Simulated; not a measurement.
# MnNi2As2O8, a composed functional: a self-consistent calculation at fixed positions

Program: an electronic-structure code (development build), plane waves with its own PAW datasets. The cell is a known structure type with other elements put in, at an estimated volume. It was generated, and needn't be a real material.

## Input

Lengths are in Å, energies in eV and positions fractional. Keys for the starting density, mixing and convergence are left out.

```yaml
crystal:
  lattice:
    - [4.6206128, 0.0, 0.0]
    - [1.84456652, 5.04706274, 0.0]
    - [0.41432556, 1.71740351, 6.22716684]
  atoms:
    - { symbol: Mn, position: [0.0, 0.0, 0.0] }
    - { symbol: Ni, position: [0.2932, 0.28014, 0.31066] }
    - { symbol: Ni, position: [0.7068, 0.71986, 0.68934] }
    - { symbol: As, position: [0.37203, 0.3199, 0.78682] }
    - { symbol: As, position: [0.62797, 0.6801, 0.21318] }
    - { symbol: O, position: [0.798, 0.3928, 0.3243] }
    - { symbol: O, position: [0.202, 0.6072, 0.6757] }
    - { symbol: O, position: [0.311, 0.6921, 0.1636] }
    - { symbol: O, position: [0.689, 0.3079, 0.8364] }
    - { symbol: O, position: [0.2297, 0.2256, 0.9932] }
    - { symbol: O, position: [0.7703, 0.7744, 0.0068] }
    - { symbol: O, position: [0.3801, 0.1346, 0.6523] }
    - { symbol: O, position: [0.6199, 0.8654, 0.3477] }
kpoints:
  mp_grid: { grid: [4, 4, 3], shift: [0.5, 0.5, 0.0] }
magnetization:
  spin_polarized: false
scf:
  occupations: { method: gaussian, width: 0.0566 }
  lower_state_search: "off"
hamiltonian:
  pseudopotentials: { kind: paw }
  xc: { exchange: pbe, correlation: none }
basis:
  ecutwfc: 420
```

## Result

- Free energy: -29554.2437 eV per cell, -2273.4034 eV per atom (its zero depends on the PAW datasets)
- Energy extrapolated to zero smearing: -29554.2219 eV per cell
- Valence electrons: 129
- k-points at the start of the run: 24
- Spin: not polarised

Electrons near each atom are the smooth valence density's integral over a sphere (radii in Å: Mn 1.40, Ni 1.38, As 1.40, O 0.95). The spheres may overlap, only waves up to 11 Å⁻¹ are summed, and the values aren't ionic charges.

| Atom | Electrons |
|---|---|
| Mn 1 | 15.42 |
| Ni 2 | 17.16 |
| Ni 3 | 17.16 |
| As 4 | 20.80 |
| As 5 | 20.80 |
| O 6 | 6.12 |
| O 7 | 6.12 |
| O 8 | 6.14 |
| O 9 | 6.14 |
| O 10 | 6.18 |
| O 11 | 6.18 |
| O 12 | 6.11 |
| O 13 | 6.11 |

Long-wave Fourier components of the smooth valence density, as its integral over the cell times exp(-iG·r), in electrons:

| h k l | d, Å | Re | Im |
|---|---|---|---|
| 0 0 1 | 6.227 | 12.5 | 0.00 |
| 0 1 0 | 4.865 | -7.24 | 0.00 |
| 0 1 1 | 4.451 | 13.6 | 0.00 |
| 1 0 0 | 4.338 | -19.5 | 0.00 |
| 1 1 0 | 3.977 | -29.2 | 0.00 |
| 1 1 1 | 3.680 | 2.01 | 0.00 |
| 1 0 -1 | 3.614 | 17.0 | 0.00 |
| 1 0 1 | 3.507 | 8.62 | 0.00 |
| 0 1 -1 | 3.418 | 9.18 | 0.00 |
| 0 0 2 | 3.114 | -31.0 | 0.00 |
| 1 1 -1 | 3.098 | 32.9 | 0.00 |
| 0 1 2 | 3.011 | 59.2 | 0.00 |
| 1 -1 0 | 2.800 | 49.0 | 0.00 |
| 1 -1 -1 | 2.738 | 0.97 | 0.00 |

This state isn't known to be the ground state.
